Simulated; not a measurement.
# Mo2InO8Rb, PBE: a self-consistent calculation at fixed positions

Program: an electronic-structure code (development build), plane waves with its own PAW datasets. The cell matches entry 1524298 of the Crystallography Open Database, at 1.028 times its volume per atom.

## Input

Lengths are in Å, energies in eV and positions fractional. Keys for the starting density, mixing and convergence are left out.

```yaml
crystal:
  lattice:
    - [5.870225, 0.0, 0.0]
    - [-2.935112, 5.083764, 0.0]
    - [0.0, 0.0, 7.69275]
  atoms:
    - { symbol: Mo, position: [0.3333, 0.6667, 0.24013] }
    - { symbol: Mo, position: [0.6667, 0.3333, 0.75987] }
    - { symbol: In, position: [0.0, 0.0, 0.0] }
    - { symbol: O, position: [0.3333, 0.6667, 0.4935] }
    - { symbol: O, position: [0.6667, 0.3333, 0.5065] }
    - { symbol: Rb, position: [0.0, 0.0, 0.5] }
    - { symbol: O, position: [0.151, 0.302, 0.1738] }
    - { symbol: O, position: [0.698, 0.849, 0.1738] }
    - { symbol: O, position: [0.151, 0.849, 0.1738] }
    - { symbol: O, position: [0.302, 0.151, 0.8262] }
    - { symbol: O, position: [0.849, 0.698, 0.8262] }
    - { symbol: O, position: [0.849, 0.151, 0.8262] }
kpoints:
  mp_grid: { grid: [4, 4, 3], shift: [0.0, 0.0, 0.5] }
magnetization:
  spin_polarized: false
scf:
  occupations: { method: fermi_dirac }
  lower_state_search: "off"
hamiltonian:
  pseudopotentials: { kind: paw }
  xc: pbe
basis:
  ecutwfc: 420
```

## Result

- Free energy: -23316.6667 eV per cell, -1943.0556 eV per atom (its zero depends on the PAW datasets)
- Energy extrapolated to zero smearing: -23316.6667 eV per cell
- Valence electrons: 98
- k-points at the start of the run: 17
- Spin: not polarised

Electrons near each atom are the smooth valence density's integral over a sphere (radii in Å: Mo 1.40, In 1.40, O 0.95, Rb 1.40). The spheres may overlap, only waves up to 11 Å⁻¹ are summed, and the values aren't ionic charges.

| Atom | Electrons |
|---|---|
| Mo 1 | 12.96 |
| Mo 2 | 12.96 |
| In 3 | 12.09 |
| O 4 | 5.46 |
| O 5 | 5.46 |
| Rb 6 | 7.47 |
| O 7 | 5.65 |
| O 8 | 5.65 |
| O 9 | 5.65 |
| O 10 | 5.65 |
| O 11 | 5.65 |
| O 12 | 5.65 |

Long-wave Fourier components of the smooth valence density, as its integral over the cell times exp(-iG·r), in electrons:

| h k l | d, Å | Re | Im |
|---|---|---|---|
| 0 0 1 | 7.693 | 9.70 | 0.00 |
| 0 1 0 | 5.084 | 9.86 | 0.00 |
| 1 0 0 | 5.084 | 9.86 | 0.00 |
| 1 -1 0 | 5.084 | 9.85 | 0.00 |
| 0 1 1 | 4.241 | 35.8 | 0.00 |
| 0 1 -1 | 4.241 | -11.3 | 0.00 |
| 1 0 1 | 4.241 | -11.3 | 0.00 |
| 1 0 -1 | 4.241 | 35.8 | 0.00 |
| 1 -1 1 | 4.241 | 35.8 | 0.00 |
| 1 -1 -1 | 4.241 | -11.3 | 0.00 |
| 0 0 2 | 3.846 | -11.4 | 0.00 |
| 0 1 2 | 3.067 | 16.6 | 0.00 |
| 0 1 -2 | 3.067 | 4.60 | 0.00 |
| 1 0 2 | 3.067 | 4.60 | 0.00 |

This state isn't known to be the ground state.
